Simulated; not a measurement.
# BeK4Li2, r2SCAN0: a self-consistent calculation at fixed positions

Program: an electronic-structure code (development build), plane waves with its own PAW datasets. The cell is a known structure type with other elements put in, at an estimated volume. It was generated, and needn't be a real material.

## Input

Lengths are in Å, energies in eV and positions fractional. Keys for the starting density, mixing and convergence are left out.

```yaml
crystal:
  lattice:
    - [2.76421, 4.787752, 0.0]
    - [-2.76421, 4.787752, 0.0]
    - [0.0, -3.191832, 8.369464]
  atoms:
    - { symbol: Be, position: [0.0, 0.0, 0.0] }
    - { symbol: K, position: [0.37615, 0.37615, 0.12845] }
    - { symbol: K, position: [0.62385, 0.62385, 0.87155] }
    - { symbol: Li, position: [0.07985, 0.07985, 0.23955] }
    - { symbol: Li, position: [0.92015, 0.92015, 0.76045] }
    - { symbol: K, position: [0.20833, 0.20833, 0.62499] }
    - { symbol: K, position: [0.79167, 0.79167, 0.37501] }
kpoints:
  mp_grid: { grid: [3, 3, 1], shift: [0, 0, 0] }
magnetization:
  spin_polarized: false
scf:
  occupations: { method: fermi_dirac }
hamiltonian:
  pseudopotentials: { kind: paw }
  xc: r2scan0
basis:
  ecutwfc: 500
```

## Result

The hybrid ran on the mesh above. Its free energy and density were then corrected to a 4×4×2 mesh, by adding the change that an r2SCAN run showed between the two meshes.

- Free energy: -6668.1452 eV per cell, -952.5922 eV per atom (its zero depends on the PAW datasets)
- Valence electrons: 44
- k-points at the start of the run: 4
- Spin: not polarised

Electrons near each atom are the smooth valence density's integral over a sphere (radii in Å: Be 1.31, K 1.40, Li 1.40). The spheres may overlap, only waves up to 11 Å⁻¹ are summed, and the values aren't ionic charges.

| Atom | Electrons |
|---|---|
| Be 1 | 1.54 |
| K 2 | 7.86 |
| K 3 | 7.86 |
| Li 4 | 2.75 |
| Li 5 | 2.75 |
| K 6 | 7.85 |
| K 7 | 7.85 |

Long-wave Fourier components of the smooth valence density, as its integral over the cell times exp(-iG·r), in electrons:

| h k l | d, Å | Re | Im |
|---|---|---|---|
| 0 0 1 | 8.370 | 1.99 | 0.00 |
| 1 0 0 | 4.703 | -0.82 | 0.00 |
| 0 1 0 | 4.703 | -0.82 | 0.00 |
| 1 1 -1 | 4.703 | -0.84 | 0.00 |
| 1 0 -1 | 4.473 | -7.44 | 0.00 |
| 0 1 -1 | 4.473 | -7.44 | 0.00 |
| 1 1 0 | 4.473 | -7.42 | 0.00 |
| 0 0 2 | 4.185 | -3.64 | 0.00 |
| 1 0 1 | 3.807 | -6.74 | 0.00 |
| 0 1 1 | 3.807 | -6.74 | 0.00 |
| 1 1 -2 | 3.807 | -6.73 | 0.00 |
| 1 0 -2 | 3.465 | 16.7 | 0.00 |
| 0 1 -2 | 3.465 | 16.7 | 0.00 |
| 1 1 1 | 3.465 | 16.6 | 0.00 |

This state isn't known to be the ground state.
